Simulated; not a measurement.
# Au8Ho, a composed functional: a self-consistent calculation at fixed positions

Program: an electronic-structure code (development build), plane waves with its own PAW datasets. The system is an isolated atom, molecule or cluster in a periodic box.

## Input

Lengths are in Å, energies in eV and positions fractional. Keys for the starting density, mixing and convergence are left out.

```yaml
crystal:
  lattice:
    - [14.386231, 0.0, 0.0]
    - [0.0, 14.386231, 0.0]
    - [0.0, 0.0, 14.386231]
  atoms:
    - { symbol: Au, position: [0.378955679, 0.378955679, 0.593012496] }
    - { symbol: Au, position: [0.378955679, 0.378955679, 0.406987504] }
    - { symbol: Au, position: [0.621044321, 0.378955679, 0.593012496] }
    - { symbol: Au, position: [0.621044321, 0.378955679, 0.406987504] }
    - { symbol: Au, position: [0.378955679, 0.621044321, 0.593012496] }
    - { symbol: Au, position: [0.378955679, 0.621044321, 0.406987504] }
    - { symbol: Au, position: [0.621044321, 0.621044321, 0.593012496] }
    - { symbol: Ho, position: [0.5, 0.5, 0.5], spin: 4 }
    - { symbol: Au, position: [0.621044321, 0.621044321, 0.406987504] }
kpoints:
  mp_grid: { grid: [1, 1, 1], shift: [0.0, 0.0, 0.0] }
magnetization:
  spin_polarized: true
scf:
  occupations: { method: fermi_dirac }
hamiltonian:
  pseudopotentials: { kind: paw }
  xc:
    exchange: { pbe: { weight: 1.0, kappa: 0.866, mu: 0.1157 } }
    correlation: pbe
basis:
  ecutwfc: 420
```

## Result

- Free energy: -115001.4727 eV per cell, -12777.9414 eV per atom (its zero depends on the PAW datasets)
- Energy extrapolated to zero smearing: -115001.3238 eV per cell
- Valence electrons: 173
- k-points at the start of the run: 1 (the crystal's symmetry wasn't imposed)
- Spin: collinear
- Total spin moment of the cell: about 4.0 μB

Electrons near each atom are the smooth valence density's integral over a sphere (radii in Å: Au 1.40, Ho 1.40). The spheres may overlap, only waves up to 11 Å⁻¹ are summed, and the values aren't ionic charges. The spin moments are the program's own, from other spheres that don't overlap.

| Atom | Electrons | Spin moment, μB |
|---|---|---|
| Au 1 | 17.69 | 0.01 |
| Au 2 | 17.69 | 0.01 |
| Au 3 | 17.69 | 0.01 |
| Au 4 | 17.69 | 0.01 |
| Au 5 | 17.69 | 0.01 |
| Au 6 | 17.69 | 0.01 |
| Au 7 | 17.69 | 0.01 |
| Ho 8 | 18.99 | 3.78 |
| Au 9 | 17.69 | 0.01 |

Long-wave Fourier components of the smooth valence density, as its integral over the cell times exp(-iG·r), in electrons:

| h k l | d, Å | Re | Im |
|---|---|---|---|
| 0 0 1 | 14.386 | -144 | 0.00 |
| 0 1 0 | 14.386 | -128 | 0.00 |
| 1 0 0 | 14.386 | -128 | 0.00 |
| 0 1 1 | 10.173 | 108 | 0.00 |
| 0 1 -1 | 10.173 | 108 | 0.00 |
| 1 0 1 | 10.173 | 108 | 0.00 |
| 1 0 -1 | 10.173 | 108 | 0.00 |
| 1 1 0 | 10.173 | 96.1 | 0.00 |
| 1 -1 0 | 10.173 | 96.1 | 0.00 |
| 1 1 1 | 8.306 | -81.6 | 0.00 |
| 1 1 -1 | 8.306 | -81.6 | 0.00 |
| 1 -1 1 | 8.306 | -81.6 | 0.00 |
| 1 -1 -1 | 8.306 | -81.6 | 0.00 |
| 0 0 2 | 7.193 | 73.7 | 0.00 |

This state isn't known to be the ground state.
